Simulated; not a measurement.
# Tl2Sc2O4, a composed functional: a self-consistent calculation at fixed positions

Program: an electronic-structure code (development build), plane waves with its own PAW datasets. The cell is a known structure type with other elements put in, then strained and with its atoms displaced. It was generated, and needn't be a real material.

## Input

Lengths are in Å, energies in eV and positions fractional. Keys for the starting density, mixing and convergence are left out.

```yaml
crystal:
  lattice:
    - [1.787732, 3.096102, -0.001958]
    - [-1.784208, 3.094068, -0.004785]
    - [0.010023, -0.013807, 12.698298]
  atoms:
    - { symbol: Tl, position: [0.339925, 0.327182, 0.246703] }
    - { symbol: Tl, position: [0.674272, 0.67524, 0.755346] }
    - { symbol: Sc, position: [0.012279, 0.989538, 0.999792] }
    - { symbol: Sc, position: [0.003492, 0.987187, 0.50462] }
    - { symbol: O, position: [0.334749, 0.332932, 0.090031] }
    - { symbol: O, position: [0.693944, 0.651081, 0.592785] }
    - { symbol: O, position: [0.307362, 0.34818, 0.413952] }
    - { symbol: O, position: [0.652997, 0.682418, 0.912835] }
kpoints:
  mp_grid: { grid: [6, 6, 2], shift: [0.0, 0.0, 0.0] }
magnetization:
  spin_polarized: false
scf:
  occupations: { method: fermi_dirac, width: 0.0535 }
  lower_state_search: "off"
hamiltonian:
  pseudopotentials: { kind: paw }
  xc: { exchange: slater, correlation: pbe }
basis:
  ecutwfc: 420
```

## Result

- Free energy: -28427.8858 eV per cell, -3553.4857 eV per atom (its zero depends on the PAW datasets)
- Energy extrapolated to zero smearing: -28427.8781 eV per cell
- Valence electrons: 72
- k-points at the start of the run: 40
- Spin: not polarised

Electrons near each atom are the smooth valence density's integral over a sphere (radii in Å: Tl 1.40, Sc 1.40, O 0.95). The spheres may overlap, only waves up to 11 Å⁻¹ are summed, and the values aren't ionic charges.

| Atom | Electrons |
|---|---|
| Tl 1 | 11.46 |
| Tl 2 | 11.48 |
| Sc 3 | 9.36 |
| Sc 4 | 9.34 |
| O 5 | 5.59 |
| O 6 | 5.56 |
| O 7 | 5.53 |
| O 8 | 5.60 |

Long-wave Fourier components of the smooth valence density, as its integral over the cell times exp(-iG·r), in electrons:

| h k l | d, Å | Re | Im |
|---|---|---|---|
| 0 0 1 | 12.698 | 0.70 | 0.43 |
| 0 0 2 | 6.349 | 6.47 | -0.52 |
| 0 0 3 | 4.233 | -1.27 | 0.67 |
| 0 0 4 | 3.175 | 16.4 | -0.42 |
| 1 0 0 | 3.095 | -2.46 | -0.50 |
| 1 1 0 | 3.095 | -4.68 | 0.77 |
| 0 1 0 | 3.092 | -3.28 | 1.16 |
| 1 1 -1 | 3.009 | -19.2 | -0.08 |
| 1 0 1 | 3.007 | -21.9 | 0.28 |
| 1 0 -1 | 3.007 | 18.6 | -0.88 |
| 0 1 -1 | 3.006 | 21.0 | -0.13 |
| 1 1 1 | 3.006 | 19.7 | -1.10 |
| 0 1 1 | 3.003 | -19.4 | 0.71 |
| 1 1 -2 | 2.784 | 13.6 | 0.44 |

This state isn't known to be the ground state.
